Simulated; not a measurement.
# Cr8Zr4, PBE: a self-consistent calculation at fixed positions

Program: an electronic-structure code (development build), plane waves with its own PAW datasets. The cell is strained, with displaced atoms. It was generated, and needn't be a real material.

## Input

Lengths are in Å, energies in eV and positions fractional. Keys for the starting density, mixing and convergence are left out.

```yaml
crystal:
  lattice:
    - [2.558111, 4.401842, 0.010467]
    - [-2.527021, 4.383893, 0.002785]
    - [0.012457, 0.012407, 8.16914]
  atoms:
    - { symbol: Cr, position: [0.822257, 0.83262, 0.247695] }
    - { symbol: Cr, position: [0.180751, 0.635881, 0.743102] }
    - { symbol: Cr, position: [0.343868, 0.816814, 0.243742] }
    - { symbol: Cr, position: [0.162924, 0.178509, 0.753359] }
    - { symbol: Cr, position: [0.854125, 0.33494, 0.250585] }
    - { symbol: Cr, position: [0.661929, 0.181169, 0.767119] }
    - { symbol: Zr, position: [0.322993, 0.336042, 0.06356] }
    - { symbol: Zr, position: [0.67816, 0.63875, 0.55586] }
    - { symbol: Zr, position: [0.320842, 0.362771, 0.459288] }
    - { symbol: Zr, position: [0.657152, 0.668183, 0.940163] }
    - { symbol: Cr, position: [0.98911, 0.991397, 0.999062] }
    - { symbol: Cr, position: [0.999938, 0.010334, 0.496797] }
kpoints:
  mp_grid: { grid: [4, 4, 3], shift: [0.0, 0.5, 0.5] }
magnetization:
  spin_polarized: false
scf:
  occupations: { method: fermi_dirac }
  lower_state_search: "off"
hamiltonian:
  pseudopotentials: { kind: paw }
  xc: pbe
basis:
  ecutwfc: 420
```

## Result

- Free energy: -43756.9302 eV per cell, -3646.4109 eV per atom (its zero depends on the PAW datasets)
- Energy extrapolated to zero smearing: -43756.7482 eV per cell
- Valence electrons: 160
- k-points at the start of the run: 24
- Spin: not polarised

Electrons near each atom are the smooth valence density's integral over a sphere (radii in Å: Cr 1.40, Zr 1.40). The spheres may overlap, only waves up to 11 Å⁻¹ are summed, and the values aren't ionic charges.

| Atom | Electrons |
|---|---|
| Cr 1 | 13.72 |
| Cr 2 | 13.81 |
| Cr 3 | 13.70 |
| Cr 4 | 13.75 |
| Cr 5 | 13.74 |
| Cr 6 | 13.78 |
| Zr 7 | 10.18 |
| Zr 8 | 10.20 |
| Zr 9 | 10.23 |
| Zr 10 | 10.19 |
| Cr 11 | 13.75 |
| Cr 12 | 13.67 |

Long-wave Fourier components of the smooth valence density, as the integral over the cell of the density times exp(-iG·r), in electrons:

| h k l | d, Å | Re | Im |
|---|---|---|---|
| 0 0 1 | 8.169 | 1.19 | 0.48 |
| 1 0 0 | 4.415 | 17.7 | -0.33 |
| 1 1 0 | 4.393 | 16.3 | -0.20 |
| 0 1 0 | 4.388 | 10.3 | -1.52 |
| 0 0 2 | 4.085 | -19.7 | -0.17 |
| 1 0 1 | 3.890 | 8.53 | 0.07 |
| 1 0 -1 | 3.877 | -11.8 | 3.07 |
| 1 1 1 | 3.874 | -11.7 | 2.22 |
| 0 1 -1 | 3.867 | -9.43 | 3.15 |
| 1 1 -1 | 3.864 | 10.2 | 0.93 |
| 0 1 1 | 3.864 | 16.5 | -2.12 |
| 1 0 2 | 3.004 | -1.95 | 0.24 |
| 1 1 2 | 2.996 | 3.70 | 3.02 |
| 1 0 -2 | 2.992 | 5.40 | 0.86 |

This state isn't known to be the ground state. Spin polarisation was switched off, and a magnetic state may lie much lower.
